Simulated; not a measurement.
# HfC, a composed functional: a self-consistent calculation at fixed positions

Program: an electronic-structure code (development build), plane waves with its own PAW datasets. The cell matches entry 9008641 of the Crystallography Open Database, at 0.993 times its volume per atom.

## Input

Lengths are in Å, energies in eV and positions fractional. Keys for the starting density, mixing and convergence are left out.

```yaml
crystal:
  lattice:
    - [0.0, 2.223291, 2.223291]
    - [2.223291, 0.0, 2.223291]
    - [2.223291, 2.223291, 0.0]
  atoms:
    - { symbol: Hf, position: [0.0, 0.0, 0.0] }
    - { symbol: C, position: [0.5, 0.5, 0.5] }
kpoints:
  mp_grid: { grid: [7, 7, 7], shift: [0.0, 0.0, 0.0] }
magnetization:
  spin_polarized: false
scf:
  occupations: { method: gaussian, width: 0.0724 }
  lower_state_search: "off"
hamiltonian:
  pseudopotentials: { kind: paw }
  xc: { exchange: pbe, correlation: pbe }
basis:
  ecutwfc: 420
```

## Result

- Free energy: -15973.7685 eV per cell, -7986.8843 eV per atom (its zero depends on the PAW datasets)
- Energy extrapolated to zero smearing: -15973.7679 eV per cell
- Valence electrons: 30
- k-points at the start of the run: 20
- Spin: not polarised

Electrons near each atom are the smooth valence density's integral over a sphere (radii in Å: Hf 1.40, C 1.06). The spheres may overlap, only waves up to 11 Å⁻¹ are summed, and the values aren't ionic charges.

| Atom | Electrons |
|---|---|
| Hf 1 | 24.69 |
| C 2 | 4.12 |

Long-wave Fourier components of the smooth valence density, as its integral over the cell times exp(-iG·r), in electrons:

| h k l | d, Å | Re | Im |
|---|---|---|---|
| 0 0 1 | 2.567 | 13.5 | 0.00 |
| 0 1 0 | 2.567 | 13.5 | 0.00 |
| 1 0 0 | 2.567 | 13.5 | 0.00 |
| 1 1 1 | 2.567 | 13.5 | 0.00 |
| 0 1 1 | 2.223 | 15.2 | 0.00 |
| 1 0 1 | 2.223 | 15.2 | 0.00 |
| 1 1 0 | 2.223 | 15.2 | 0.00 |
| 1 2 1 | 1.572 | 9.08 | 0.00 |
| 2 1 1 | 1.572 | 9.08 | 0.00 |
| 0 1 -1 | 1.572 | 9.08 | 0.00 |
| 1 0 -1 | 1.572 | 9.08 | 0.00 |
| 1 1 2 | 1.572 | 9.08 | 0.00 |
| 1 -1 0 | 1.572 | 9.08 | 0.00 |
| 0 1 2 | 1.341 | 5.89 | 0.00 |

This state isn't known to be the ground state.
